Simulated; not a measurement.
# KSbF6, r2SCAN: a self-consistent calculation at fixed positions

Program: an electronic-structure code (development build), plane waves with its own PAW datasets. The cell is a known structure type with other elements put in, then strained and with its atoms displaced. It was generated, and needn't be a real material.

## Input

Lengths are in Å, energies in eV and positions fractional. Keys for the starting density, mixing and convergence are left out.

```yaml
crystal:
  lattice:
    - [3.693339, 2.133884, 2.437924]
    - [-3.690979, 2.13259, 2.435481]
    - [5.9e-05, -4.274046, 2.443318]
  atoms:
    - { symbol: K, position: [0.500658, 0.484137, 0.503094] }
    - { symbol: Sb, position: [0.982835, 0.017438, 0.002533] }
    - { symbol: F, position: [0.267257, 0.222735, 0.928447] }
    - { symbol: F, position: [0.912148, 0.267132, 0.193534] }
    - { symbol: F, position: [0.241511, 0.923059, 0.271979] }
    - { symbol: F, position: [0.742457, 0.780069, 0.082245] }
    - { symbol: F, position: [0.068991, 0.74474, 0.788435] }
    - { symbol: F, position: [0.781576, 0.081099, 0.758053] }
kpoints:
  mp_grid: { grid: [4, 4, 4], shift: [0.5, 0.5, 0.0] }
magnetization:
  spin_polarized: false
scf:
  occupations: { method: gaussian, width: 0.0131 }
  lower_state_search: "off"
hamiltonian:
  pseudopotentials: { kind: paw }
  xc: r2scan
basis:
  ecutwfc: 500
```

## Result

- Free energy: -12896.3771 eV per cell, -1612.0471 eV per atom (its zero depends on the PAW datasets)
- Energy extrapolated to zero smearing: -12896.3771 eV per cell
- Valence electrons: 66
- k-points at the start of the run: 32
- Spin: not polarised

Electrons near each atom are the smooth valence density's integral over a sphere (radii in Å: K 1.40, Sb 1.40, F 0.96). The spheres may overlap, only waves up to 11 Å⁻¹ are summed, and the values aren't ionic charges.

| Atom | Electrons |
|---|---|
| K 1 | 7.78 |
| Sb 2 | 18.89 |
| F 3 | 6.94 |
| F 4 | 7.14 |
| F 5 | 6.83 |
| F 6 | 6.98 |
| F 7 | 6.93 |
| F 8 | 7.15 |

Long-wave Fourier components of the smooth valence density, as the integral over the cell of the density times exp(-iG·r), in electrons:

| h k l | d, Å | Re | Im |
|---|---|---|---|
| 0 0 1 | 4.825 | 19.3 | -0.18 |
| 1 0 0 | 4.816 | 16.5 | 1.72 |
| 0 1 0 | 4.812 | 17.3 | -1.97 |
| 1 0 -1 | 3.698 | 19.0 | 1.51 |
| 0 1 -1 | 3.697 | 17.2 | -1.84 |
| 1 -1 0 | 3.692 | 16.5 | 0.83 |
| 1 0 1 | 3.178 | 15.7 | 3.26 |
| 0 1 1 | 3.177 | 15.2 | -1.77 |
| 1 1 0 | 3.174 | 14.3 | 0.48 |
| 1 -1 1 | 2.933 | 11.3 | 4.40 |
| 1 1 -1 | 2.932 | 13.0 | -0.69 |
| 1 -1 -1 | 2.932 | 11.3 | 2.47 |
| 1 1 1 | 2.439 | -20.0 | 1.05 |
| 0 0 2 | 2.413 | -0.56 | 0.13 |

This state isn't known to be the ground state.
